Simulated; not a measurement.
# Cu4Ir8S16, BLYP: a self-consistent calculation at fixed positions

Program: an electronic-structure code (development build), plane waves with its own PAW datasets. The cell is a crystal's, with a point defect. It was generated, and needn't be a real material.

## Input

Lengths are in Å, energies in eV and positions fractional. Keys for the starting density, mixing and convergence are left out.

```yaml
crystal:
  lattice:
    - [-4.610721, 9.804326, 4.680764]
    - [4.799468, -0.099305, 5.068121]
    - [4.762372, 5.009093, -0.062208]
  atoms:
    - { symbol: Cu, position: [0.006763, 0.997059, 0.001899] }
    - { symbol: Cu, position: [0.479855, 0.495172, 0.011535] }
    - { symbol: Cu, position: [0.126884, 0.346676, 0.257329] }
    - { symbol: Cu, position: [0.630281, 0.852972, 0.260514] }
    - { symbol: Ir, position: [0.320806, 0.984035, 0.598642] }
    - { symbol: Ir, position: [0.790602, 0.414014, 0.669494] }
    - { symbol: Ir, position: [0.042027, 0.701494, 0.651621] }
    - { symbol: Ir, position: [0.528152, 0.145331, 0.688559] }
    - { symbol: Ir, position: [0.305752, 0.954334, 0.116887] }
    - { symbol: S, position: [0.827712, 0.482047, 0.067136] }
    - { symbol: Ir, position: [0.306085, 0.447576, 0.637106] }
    - { symbol: Ir, position: [0.822306, 0.921978, 0.609466] }
    - { symbol: Ir, position: [0.221754, 0.610806, 0.355183] }
    - { symbol: S, position: [0.691678, 0.101477, 0.354108] }
    - { symbol: S, position: [0.199437, 0.067061, 0.869603] }
    - { symbol: S, position: [0.698001, 0.581456, 0.867094] }
    - { symbol: S, position: [0.205736, 0.578347, 0.866161] }
    - { symbol: S, position: [0.69257, 0.060301, 0.858746] }
    - { symbol: S, position: [0.459748, 0.832416, 0.863486] }
    - { symbol: S, position: [0.937386, 0.345146, 0.862034] }
    - { symbol: S, position: [0.443266, 0.809323, 0.397418] }
    - { symbol: S, position: [0.931472, 0.323639, 0.362981] }
    - { symbol: S, position: [0.438984, 0.296245, 0.861287] }
    - { symbol: S, position: [0.914126, 0.79562, 0.844315] }
    - { symbol: S, position: [0.195745, 0.042389, 0.344135] }
    - { symbol: S, position: [0.678768, 0.513325, 0.39166] }
    - { symbol: S, position: [0.444246, 0.330316, 0.391175] }
    - { symbol: S, position: [0.917875, 0.79155, 0.419056] }
kpoints:
  mp_grid: { grid: [2, 3, 3], shift: [0.0, 0.5, 0.0] }
magnetization:
  spin_polarized: false
scf:
  occupations: { method: fermi_dirac }
  lower_state_search: "off"
hamiltonian:
  pseudopotentials: { kind: paw }
  xc: blyp
basis:
  ecutwfc: 420
```

## Result

- Free energy: -136718.2406 eV per cell, -4882.7943 eV per atom (its zero depends on the PAW datasets)
- Energy extrapolated to zero smearing: -136717.9820 eV per cell
- Valence electrons: 308
- k-points at the start of the run: 10
- Spin: not polarised

Electrons near each atom are the smooth valence density's integral over a sphere (radii in Å: Cu 1.40, Ir 1.40, S 1.32). The spheres may overlap, only waves up to 11 Å⁻¹ are summed, and the values aren't ionic charges.

| Atom | Electrons |
|---|---|
| Cu 1 | 18.67 |
| Cu 2 | 18.96 |
| Cu 3 | 18.97 |
| Cu 4 | 19.03 |
| Ir 5 | 16.09 |
| Ir 6 | 16.22 |
| Ir 7 | 16.52 |
| Ir 8 | 16.87 |
| Ir 9 | 16.86 |
| S 10 | 5.74 |
| Ir 11 | 16.44 |
| Ir 12 | 16.78 |
| Ir 13 | 16.43 |
| S 14 | 5.32 |
| S 15 | 5.81 |
| S 16 | 5.70 |
| S 17 | 5.56 |
| S 18 | 5.57 |
| S 19 | 6.11 |
| S 20 | 5.61 |
| S 21 | 5.59 |
| S 22 | 5.38 |
| S 23 | 6.18 |
| S 24 | 6.58 |
| S 25 | 5.99 |
| S 26 | 5.38 |
| S 27 | 5.66 |
| S 28 | 6.06 |

Long-wave Fourier components of the smooth valence density, as its integral over the cell times exp(-iG·r), in electrons:

| h k l | d, Å | Re | Im |
|---|---|---|---|
| 1 0 0 | 10.982 | -5.58 | -22.5 |
| 0 1 0 | 6.119 | 6.55 | 8.90 |
| 1 0 1 | 6.065 | -21.4 | -0.61 |
| 0 1 1 | 5.796 | 13.3 | -6.71 |
| 1 -1 0 | 5.780 | 3.58 | -1.90 |
| 0 0 1 | 5.721 | -13.9 | 13.3 |
| 1 1 1 | 5.638 | -3.81 | -16.2 |
| 2 0 0 | 5.491 | -9.27 | 8.11 |
| 1 1 0 | 4.996 | -4.75 | 14.9 |
| 2 0 1 | 4.975 | -5.06 | 3.44 |
| 1 -1 -1 | 4.732 | -15.1 | 4.23 |
| 2 1 1 | 4.484 | -16.7 | 1.67 |
| 2 -1 0 | 4.483 | 5.17 | 8.17 |
| 1 0 -1 | 4.450 | 14.4 | -1.25 |

This state isn't known to be the ground state.
